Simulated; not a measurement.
# Ho2Si4Co2, PBE: a self-consistent calculation at fixed positions

Program: an electronic-structure code (development build), plane waves with its own PAW datasets. The cell is strained, with displaced atoms. It was generated, and needn't be a real material.

## Input

Lengths are in Å, energies in eV and positions fractional. Keys for the starting density, mixing and convergence are left out.

```yaml
crystal:
  lattice:
    - [3.949118, 0.083487, -0.035692]
    - [1.804146, -8.024659, -0.113357]
    - [0.035347, -0.04634, -4.039515]
  atoms:
    - { symbol: Ho, position: [0.088962, 0.783684, 0.746033], spin: 4.0 }
    - { symbol: Ho, position: [0.891322, 0.205347, 0.269463], spin: 4.0 }
    - { symbol: Si, position: [0.220934, 0.501511, 0.26908] }
    - { symbol: Si, position: [0.757201, 0.510898, 0.737572] }
    - { symbol: Si, position: [0.465161, 0.094322, 0.741663] }
    - { symbol: Si, position: [0.543265, 0.927305, 0.245874] }
    - { symbol: Co, position: [0.682657, 0.639952, 0.228124], spin: 3.0 }
    - { symbol: Co, position: [0.296387, 0.362698, 0.753693], spin: 3.0 }
kpoints:
  mp_grid: { grid: [5, 3, 5], shift: [0.5, 0.0, 0.5] }
magnetization:
  spin_polarized: true
scf:
  occupations: { method: fermi_dirac }
hamiltonian:
  pseudopotentials: { kind: paw }
  xc: pbe
basis:
  ecutwfc: 420
```

## Result

- Free energy: -35439.5066 eV per cell, -4429.9383 eV per atom (its zero depends on the PAW datasets)
- Energy extrapolated to zero smearing: -35439.3633 eV per cell
- Valence electrons: 92
- k-points at the start of the run: 38
- Spin: collinear
- Total spin moment of the cell: about 7.5 μB

Electrons near each atom are the smooth valence density's integral over a sphere (radii in Å: Ho 1.40, Si 1.40, Co 1.39). The spheres may overlap, only waves up to 11 Å⁻¹ are summed, and the values aren't ionic charges. The spin moments are the program's own, from other spheres that don't overlap.

| Atom | Electrons | Spin moment, μB |
|---|---|---|
| Ho 1 | 18.94 | 3.68 |
| Ho 2 | 18.96 | 3.67 |
| Si 3 | 3.84 | 0.00 |
| Si 4 | 3.83 | 0.00 |
| Si 5 | 3.68 | -0.01 |
| Si 6 | 3.56 | -0.01 |
| Co 7 | 17.34 | 0.05 |
| Co 8 | 17.34 | 0.05 |

Long-wave Fourier components of the smooth valence density, as its integral over the cell times exp(-iG·r), in electrons:

| h k l | d, Å | Re | Im |
|---|---|---|---|
| 0 1 0 | 8.059 | -12.4 | 0.36 |
| 0 0 1 | 4.038 | -0.53 | 0.25 |
| 0 2 0 | 4.030 | -27.2 | -2.48 |
| 1 0 0 | 3.871 | 12.4 | 1.07 |
| 1 1 0 | 3.796 | 5.76 | 1.83 |
| 0 1 1 | 3.645 | -8.35 | 1.32 |
| 0 1 -1 | 3.576 | 4.85 | 4.06 |
| 1 -1 0 | 3.247 | 12.2 | 1.45 |
| 1 2 0 | 3.118 | 12.1 | -0.07 |
| 0 2 1 | 2.887 | -33.7 | -1.42 |
| 0 2 -1 | 2.819 | 35.5 | 0.18 |
| 1 0 1 | 2.812 | 34.0 | 2.83 |
| 1 1 1 | 2.799 | -38.6 | -3.38 |
| 1 0 -1 | 2.777 | -38.2 | -1.80 |

This state isn't known to be the ground state. An open f shell has many self-consistent states, and a run often ends in a higher one.
